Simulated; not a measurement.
# Ce2N2, PBE +U: a self-consistent calculation at fixed positions

Program: an electronic-structure code (development build), plane waves with its own PAW datasets. The cell is a known structure type with other elements put in, at an estimated volume. It was generated, and needn't be a real material.

## Input

Lengths are in Å, energies in eV and positions fractional. Keys for the starting density, mixing and convergence are left out.

```yaml
crystal:
  lattice:
    - [2.50478497, 2.50478497, 0.0]
    - [-2.50478497, 2.50478497, 0.0]
    - [0.0, 0.0, 5.00956994]
  atoms:
    - { symbol: Ce, position: [0.0, 0.0, 0.0], spin: 1.0 }
    - { symbol: Ce, position: [0.5, 0.5, 0.5], spin: -1.0 }
    - { symbol: "N", position: [0.0, 0.0, 0.5] }
    - { symbol: "N", position: [0.5, 0.5, 0.0] }
kpoints:
  mp_grid: { grid: [5, 5, 4], shift: [0.0, 0.0, 0.5] }
magnetization:
  spin_polarized: true
scf:
  occupations: { method: gaussian, width: 0.0387 }
hamiltonian:
  pseudopotentials: { kind: paw }
  xc: pbe
  hubbard:
    projectors: all-electron-ortho-atomic
    sites: [{ species: Ce, l: f, u_eff: 4.17 }]
basis:
  ecutwfc: 420
```

## Result

- Free energy: -13922.4662 eV per cell, -3480.6165 eV per atom (its zero depends on the PAW datasets)
- Energy extrapolated to zero smearing: -13922.4654 eV per cell
- Valence electrons: 34
- k-points at the start of the run: 12
- Spin: collinear
- Total spin moment of the cell: about 0.0 μB

Electrons near each atom are the smooth valence density's integral over a sphere (radii in Å: Ce 1.40, N 1.02). The spheres may overlap, only waves up to 11 Å⁻¹ are summed, and the values aren't ionic charges. The spin moments are the program's own, from other spheres that don't overlap.

| Atom | Electrons | Spin moment, μB |
|---|---|---|
| Ce 1 | 9.50 | 0.82 |
| Ce 2 | 9.50 | -0.82 |
| N 3 | 4.87 | 0.02 |
| N 4 | 4.87 | -0.03 |

Long-wave Fourier components of the smooth valence density, as its integral over the cell times exp(-iG·r), in electrons:

| h k l | d, Å | Re | Im |
|---|---|---|---|
| 0 1 1 | 2.892 | 1.85 | 0.00 |
| 0 1 -1 | 2.892 | 1.85 | 0.00 |
| 1 0 1 | 2.892 | 1.85 | 0.00 |
| 1 0 -1 | 2.892 | 1.85 | 0.00 |
| 0 0 2 | 2.505 | 12.3 | 0.00 |
| 1 1 0 | 2.505 | 12.3 | 0.00 |
| 1 -1 0 | 2.505 | 12.3 | 0.00 |
| 0 2 0 | 1.771 | 4.58 | 0.00 |
| 1 1 2 | 1.771 | 4.58 | 0.00 |
| 1 1 -2 | 1.771 | 4.58 | 0.00 |
| 1 -1 2 | 1.771 | 4.58 | 0.00 |
| 1 -1 -2 | 1.771 | 4.58 | 0.00 |
| 2 0 0 | 1.771 | 4.58 | 0.00 |
| 0 1 3 | 1.510 | -2.30 | 0.00 |

This state isn't known to be the ground state. An open f shell has many self-consistent states, and a run often ends in a higher one.
